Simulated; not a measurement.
# Ba2FeO6W, r2SCAN: a self-consistent calculation at fixed positions

Program: an electronic-structure code (development build), plane waves with its own PAW datasets. The cell is a known structure type with other elements put in, at an estimated volume. It was generated, and needn't be a real material.

## Input

Lengths are in Å, energies in eV and positions fractional. Keys for the starting density, mixing and convergence are left out.

```yaml
crystal:
  lattice:
    - [0.0, 4.087733, 4.087733]
    - [4.087733, 0.0, 4.087733]
    - [4.087733, 4.087733, 0.0]
  atoms:
    - { symbol: Ba, position: [0.25, 0.25, 0.25] }
    - { symbol: Ba, position: [0.75, 0.75, 0.75] }
    - { symbol: Fe, position: [0.0, 0.0, 0.0], spin: 4.0 }
    - { symbol: O, position: [0.738, 0.262, 0.262] }
    - { symbol: O, position: [0.262, 0.738, 0.262] }
    - { symbol: O, position: [0.262, 0.738, 0.738] }
    - { symbol: O, position: [0.738, 0.262, 0.738] }
    - { symbol: O, position: [0.262, 0.262, 0.738] }
    - { symbol: O, position: [0.738, 0.738, 0.262] }
    - { symbol: W, position: [0.5, 0.5, 0.5], spin: 1.0 }
kpoints:
  mp_grid: { grid: [4, 4, 4], shift: [0.0, 0.0, 0.0] }
magnetization:
  spin_polarized: true
  magnetic_field: -10.68
scf:
  occupations: { method: fermi_dirac }
hamiltonian:
  pseudopotentials: { kind: paw }
  xc: r2scan
basis:
  ecutwfc: 500
```

## Result

- Free energy: -30234.6049 eV per cell, -3023.4605 eV per atom (its zero depends on the PAW datasets)
- Energy extrapolated to zero smearing: -30234.5719 eV per cell
- Valence electrons: 86
- k-points at the start of the run: 36 (the crystal's symmetry wasn't imposed)
- Spin: collinear
- Total spin moment of the cell: about -4.0 μB

Electrons near each atom are the smooth valence density's integral over a sphere (radii in Å: Ba 1.40, Fe 1.40, O 0.95, W 1.40). The spheres may overlap, only waves up to 11 Å⁻¹ are summed, and the values aren't ionic charges. The spin moments are the program's own, from other spheres that don't overlap.

| Atom | Electrons | Spin moment, μB |
|---|---|---|
| Ba 1 | 7.38 | 0.01 |
| Ba 2 | 7.38 | 0.01 |
| Fe 3 | 15.29 | -3.61 |
| O 4 | 5.76 | -0.06 |
| O 5 | 5.76 | -0.06 |
| O 6 | 5.76 | -0.06 |
| O 7 | 5.76 | -0.06 |
| O 8 | 5.76 | -0.06 |
| O 9 | 5.76 | -0.06 |
| W 10 | 13.29 | 0.08 |

Long-wave Fourier components of the smooth valence density, as its integral over the cell times exp(-iG·r), in electrons:

| h k l | d, Å | Re | Im |
|---|---|---|---|
| 0 0 1 | 4.720 | 0.87 | 0.00 |
| 0 1 0 | 4.720 | 0.85 | 0.00 |
| 1 0 0 | 4.720 | 0.87 | 0.00 |
| 1 1 1 | 4.720 | 0.87 | 0.00 |
| 0 1 1 | 4.088 | 22.1 | 0.00 |
| 1 0 1 | 4.088 | 22.1 | 0.00 |
| 1 1 0 | 4.088 | 22.1 | 0.00 |
| 0 1 -1 | 2.890 | 15.5 | 0.00 |
| 1 0 -1 | 2.890 | 15.6 | 0.00 |
| 1 1 2 | 2.890 | 15.6 | 0.00 |
| 1 2 1 | 2.890 | 15.5 | 0.00 |
| 1 -1 0 | 2.890 | 15.5 | 0.00 |
| 2 1 1 | 2.890 | 15.6 | 0.00 |
| 0 1 2 | 2.465 | 5.06 | 0.00 |

This state isn't known to be the ground state.
